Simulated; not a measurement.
# La2NiO4, HSE06: a self-consistent calculation at fixed positions

Program: an electronic-structure code (development build), plane waves with its own PAW datasets. The cell matches entry 1533571 of the Crystallography Open Database, at 1.000 times its volume per atom.

## Input

Lengths are in Å, energies in eV and positions fractional. Keys for the starting density, mixing and convergence are left out.

```yaml
crystal:
  lattice:
    - [-1.94213316, 1.94213316, 6.37639469]
    - [1.94213316, -1.94213316, 6.37639469]
    - [1.94213316, 1.94213316, -6.37639469]
  atoms:
    - { symbol: La, position: [0.3618, 0.3618, 0.0] }
    - { symbol: La, position: [0.6382, 0.6382, 0.0] }
    - { symbol: Ni, position: [0.0, 0.0, 0.0] }
    - { symbol: O, position: [0.5, 0.0, 0.5] }
    - { symbol: O, position: [0.0, 0.5, 0.5] }
    - { symbol: O, position: [0.175, 0.175, 0.0] }
    - { symbol: O, position: [0.825, 0.825, 0.0] }
kpoints:
  mp_grid: { grid: [3, 3, 4], shift: [0, 0, 0] }
magnetization:
  spin_polarized: false
scf:
  occupations: { method: fermi_dirac }
hamiltonian:
  pseudopotentials: { kind: paw }
  xc: hse06
basis:
  ecutwfc: 420
```

## Result

The hybrid ran on the mesh above. Its free energy and density were then corrected to a 5×5×7 mesh, by adding the change that a PBE run showed between the two meshes.

- Free energy: -20624.1164 eV per cell, -2946.3023 eV per atom (its zero depends on the PAW datasets)
- Valence electrons: 64
- k-points at the start of the run: 14
- Spin: not polarised

Electrons near each atom are the smooth valence density's integral over a sphere (radii in Å: La 1.40, Ni 1.38, O 0.95). The spheres may overlap, only waves up to 11 Å⁻¹ are summed, and the values aren't ionic charges.

| Atom | Electrons |
|---|---|
| La 1 | 8.10 |
| La 2 | 8.10 |
| Ni 3 | 18.23 |
| O 4 | 5.76 |
| O 5 | 5.76 |
| O 6 | 5.64 |
| O 7 | 5.64 |

Long-wave Fourier components of the smooth valence density, as its integral over the cell times exp(-iG·r), in electrons:

| h k l | d, Å | Re | Im |
|---|---|---|---|
| 1 1 -1 | 6.376 | 18.6 | 0.00 |
| 0 1 0 | 3.716 | 12.4 | 0.00 |
| 0 1 -1 | 3.716 | 12.4 | 0.00 |
| 1 0 0 | 3.716 | 12.4 | 0.00 |
| 1 0 -1 | 3.716 | 12.4 | 0.00 |
| 2 2 -2 | 3.188 | 12.0 | 0.00 |
| 1 2 -2 | 2.868 | 10.8 | 0.00 |
| 1 2 -1 | 2.868 | 10.8 | 0.00 |
| 2 1 -1 | 2.868 | 10.8 | 0.00 |
| 2 1 -2 | 2.868 | 10.8 | 0.00 |
| 0 0 1 | 2.747 | 20.0 | 0.00 |
| 1 -1 0 | 2.747 | 20.0 | 0.00 |
| 0 2 -1 | 2.522 | -1.26 | 0.00 |
| 1 1 0 | 2.522 | -1.27 | 0.00 |

This state isn't known to be the ground state.
